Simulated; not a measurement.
# N2O6Cr2, PBE +U: a self-consistent calculation at fixed positions

Program: an electronic-structure code (development build), plane waves with its own PAW datasets. The cell is a known structure type with other elements put in, at an estimated volume. It was generated, and needn't be a real material.

## Input

Lengths are in Å, energies in eV and positions fractional. Keys for the starting density, mixing and convergence are left out.

```yaml
crystal:
  lattice:
    - [5.047982, 0.0, 0.0]
    - [2.523991, -2.526991, -3.543015]
    - [2.523991, 2.526991, -3.543015]
  atoms:
    - { symbol: "N", position: [0.0, 0.0, 0.0] }
    - { symbol: "N", position: [0.5, 0.5, 0.5] }
    - { symbol: O, position: [0.01, 0.028, 0.472] }
    - { symbol: O, position: [0.51, 0.528, 0.972] }
    - { symbol: O, position: [0.49, 0.028, 0.472] }
    - { symbol: O, position: [0.99, 0.528, 0.972] }
    - { symbol: O, position: [0.0, 0.52, 0.48] }
    - { symbol: O, position: [0.5, 0.02, 0.98] }
    - { symbol: Cr, position: [0.25, 0.281, 0.219] }
    - { symbol: Cr, position: [0.75, 0.781, 0.719] }
kpoints:
  mp_grid: { grid: [5, 5, 5], shift: [0.0, 0.5, 0.5] }
magnetization:
  spin_polarized: true
scf:
  occupations: { method: fermi_dirac }
hamiltonian:
  pseudopotentials: { kind: paw }
  xc: pbe
  hubbard:
    projectors: all-electron-ortho-atomic
    sites: [{ species: Cr, l: d, u_eff: 2.47 }]
    double_counting: amf
basis:
  ecutwfc: 420
```

## Result

- Free energy: -10911.4415 eV per cell, -1091.1442 eV per atom (its zero depends on the PAW datasets)
- Energy extrapolated to zero smearing: -10911.3686 eV per cell
- Valence electrons: 74
- k-points at the start of the run: 27
- Spin: collinear
- Total spin moment of the cell: about 5.7 μB

Electrons near each atom are the smooth valence density's integral over a sphere (radii in Å: N 1.02, O 0.95, Cr 1.40). The spheres may overlap, only waves up to 11 Å⁻¹ are summed, and the values aren't ionic charges. The spin moments are the program's own, from other spheres that don't overlap.

| Atom | Electrons | Spin moment, μB |
|---|---|---|
| N 1 | 4.05 | 2.06 |
| N 2 | 4.05 | 2.06 |
| O 3 | 5.68 | -0.07 |
| O 4 | 5.68 | -0.07 |
| O 5 | 5.68 | -0.07 |
| O 6 | 5.68 | -0.07 |
| O 7 | 5.70 | -0.05 |
| O 8 | 5.70 | -0.05 |
| Cr 9 | 16.24 | 0.61 |
| Cr 10 | 16.24 | 0.61 |

Long-wave Fourier components of the smooth valence density, as its integral over the cell times exp(-iG·r), in electrons:

| h k l | d, Å | Re | Im |
|---|---|---|---|
| 1 0 1 | 3.572 | -22.5 | -3.92 |
| 1 1 0 | 3.572 | -22.5 | 3.92 |
| 0 1 1 | 3.543 | -22.7 | 0.00 |
| 0 1 -1 | 2.527 | 13.2 | -2.73 |
| 2 1 1 | 2.524 | 13.8 | 0.00 |
| 1 0 -1 | 2.515 | 13.6 | -1.19 |
| 1 1 2 | 2.515 | 13.6 | 1.19 |
| 1 2 1 | 2.515 | 13.6 | -1.19 |
| 1 -1 0 | 2.515 | 13.6 | 1.19 |
| 0 0 2 | 2.057 | 9.26 | 0.78 |
| 0 2 0 | 2.057 | 9.26 | -0.78 |
| 2 0 0 | 2.056 | 9.12 | 0.00 |
| 2 2 2 | 2.056 | 9.12 | 0.00 |
| 2 0 2 | 1.786 | 28.0 | 9.03 |

This state isn't known to be the ground state.
